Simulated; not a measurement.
# PrCl3, a composed functional: a self-consistent calculation at fixed positions

Program: an electronic-structure code (development build), plane waves with its own PAW datasets. The system is an isolated atom, molecule or cluster in a periodic box.

## Input

Lengths are in Å, energies in eV and positions fractional. Keys for the starting density, mixing and convergence are left out.

```yaml
crystal:
  lattice:
    - [13.422584, 0.0, 0.0]
    - [0.0, 15.161291, 0.0]
    - [0.0, 0.0, 15.116924]
  atoms:
    - { symbol: Pr, position: [0.474304538, 0.552693162, 0.488103175], spin: 2 }
    - { symbol: Cl, position: [0.414434401, 0.356065173, 0.458293383] }
    - { symbol: Cl, position: [0.402188402, 0.643716907, 0.642889793] }
    - { symbol: Cl, position: [0.597811598, 0.643934827, 0.357110207] }
kpoints:
  mp_grid: { grid: [1, 1, 1], shift: [0.0, 0.0, 0.0] }
magnetization:
  spin_polarized: true
scf:
  occupations: { method: fermi_dirac }
hamiltonian:
  pseudopotentials: { kind: paw }
  xc:
    exchange: { pbe: { weight: 1.0, kappa: 0.704, mu: 0.2353 } }
    correlation: { pbe: { weight: 1.0, beta: 0.0565 } }
basis:
  ecutwfc: 420
```

## Result

- Free energy: -10207.1210 eV per cell, -2551.7802 eV per atom (its zero depends on the PAW datasets)
- Energy extrapolated to zero smearing: -10207.0146 eV per cell
- Valence electrons: 34
- k-points at the start of the run: 1
- Spin: collinear
- Total spin moment of the cell: about 2.0 μB

Electrons near each atom are the smooth valence density's integral over a sphere (radii in Å: Pr 1.40, Cl 1.28). The spheres may overlap, only waves up to 11 Å⁻¹ are summed, and the values aren't ionic charges. The spin moments are the program's own, from other spheres that don't overlap.

| Atom | Electrons | Spin moment, μB |
|---|---|---|
| Pr 1 | 10.19 | 2.21 |
| Cl 2 | 6.06 | -0.11 |
| Cl 3 | 6.11 | -0.05 |
| Cl 4 | 6.10 | -0.06 |

Long-wave Fourier components of the smooth valence density, as its integral over the cell times exp(-iG·r), in electrons:

| h k l | d, Å | Re | Im |
|---|---|---|---|
| 0 1 0 | 15.161 | -24.1 | 9.33 |
| 0 0 1 | 15.117 | -27.3 | -2.71 |
| 1 0 0 | 13.423 | -29.0 | -5.47 |
| 0 1 1 | 10.705 | 18.8 | -3.24 |
| 0 1 -1 | 10.705 | 21.1 | -7.05 |
| 1 1 0 | 10.050 | 18.7 | -3.85 |
| 1 -1 0 | 10.050 | 23.1 | 11.6 |
| 1 0 1 | 10.037 | 28.8 | 7.54 |
| 1 0 -1 | 10.037 | 18.4 | 2.81 |
| 1 1 1 | 8.369 | -17.7 | 4.44 |
| 1 1 -1 | 8.369 | -13.3 | -2.96 |
| 1 -1 1 | 8.369 | -23.7 | -15.2 |
| 1 -1 -1 | 8.369 | -15.6 | -1.06 |
| 0 2 0 | 7.581 | 3.61 | -12.7 |

This state isn't known to be the ground state.
